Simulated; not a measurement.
# K4P4Na2In2, r2SCAN: a self-consistent calculation at fixed positions

Program: an electronic-structure code (development build), plane waves with its own PAW datasets. The cell is strained, with displaced atoms. It was generated, and needn't be a real material.

## Input

Lengths are in Å, energies in eV and positions fractional. Keys for the starting density, mixing and convergence are left out.

```yaml
crystal:
  lattice:
    - [0.001466, 0.002677, 6.699081]
    - [6.633434, 0.012068, 0.001471]
    - [3.329502, 7.556996, -3.345797]
  atoms:
    - { symbol: K, position: [0.8238, 0.42881, 0.641366] }
    - { symbol: K, position: [0.209225, 0.582444, 0.353421] }
    - { symbol: K, position: [0.671218, 0.048956, 0.356922] }
    - { symbol: K, position: [0.323207, 0.934938, 0.640423] }
    - { symbol: P, position: [0.589163, 0.652188, 0.182025] }
    - { symbol: P, position: [0.339504, 0.393784, 0.775057] }
    - { symbol: P, position: [0.899359, 0.815711, 0.816693] }
    - { symbol: P, position: [0.084036, 0.170227, 0.204569] }
    - { symbol: Na, position: [0.264904, 0.012084, 0.007521] }
    - { symbol: Na, position: [0.717803, 0.984723, 0.991254] }
    - { symbol: In, position: [0.748304, 0.50974, 0.011268] }
    - { symbol: In, position: [0.252203, 0.487191, 0.011711] }
kpoints:
  mp_grid: { grid: [3, 3, 3], shift: [0.5, 0.0, 0.0] }
magnetization:
  spin_polarized: false
scf:
  occupations: { method: gaussian, width: 0.105 }
  lower_state_search: "off"
hamiltonian:
  pseudopotentials: { kind: paw }
  xc: r2scan
basis:
  ecutwfc: 500
```

## Result

- Free energy: -23413.7359 eV per cell, -1951.1447 eV per atom (its zero depends on the PAW datasets)
- Energy extrapolated to zero smearing: -23413.7359 eV per cell
- Valence electrons: 100
- k-points at the start of the run: 14
- Spin: not polarised

Electrons near each atom are the smooth valence density's integral over a sphere (radii in Å: K 1.40, P 1.39, Na 1.40, In 1.40). The spheres may overlap, only waves up to 11 Å⁻¹ are summed, and the values aren't ionic charges.

| Atom | Electrons |
|---|---|
| K 1 | 7.83 |
| K 2 | 7.84 |
| K 3 | 7.83 |
| K 4 | 7.84 |
| P 5 | 4.46 |
| P 6 | 4.33 |
| P 7 | 4.39 |
| P 8 | 4.35 |
| Na 9 | 8.38 |
| Na 10 | 8.39 |
| In 11 | 11.44 |
| In 12 | 11.44 |

Long-wave Fourier components of the smooth valence density, as its integral over the cell times exp(-iG·r), in electrons:

| h k l | d, Å | Re | Im |
|---|---|---|---|
| 0 0 1 | 7.552 | 26.0 | -1.63 |
| 1 0 0 | 6.126 | -3.03 | -1.79 |
| 1 0 -1 | 6.122 | -0.80 | -0.90 |
| 0 1 1 | 6.082 | -6.76 | 0.67 |
| 0 1 0 | 6.066 | -7.18 | 2.10 |
| 1 1 0 | 4.715 | -5.76 | -0.69 |
| 1 -1 -1 | 4.713 | 0.45 | 0.55 |
| 1 0 1 | 4.026 | -1.58 | 2.23 |
| 1 0 -2 | 4.023 | -1.49 | 1.25 |
| 0 1 2 | 4.017 | -4.38 | 4.09 |
| 1 1 1 | 4.005 | 2.45 | -1.90 |
| 0 1 -1 | 4.003 | -4.31 | 0.39 |
| 1 -1 -2 | 4.002 | 11.3 | -2.70 |
| 1 -1 0 | 3.994 | -6.97 | 3.05 |

This state isn't known to be the ground state.
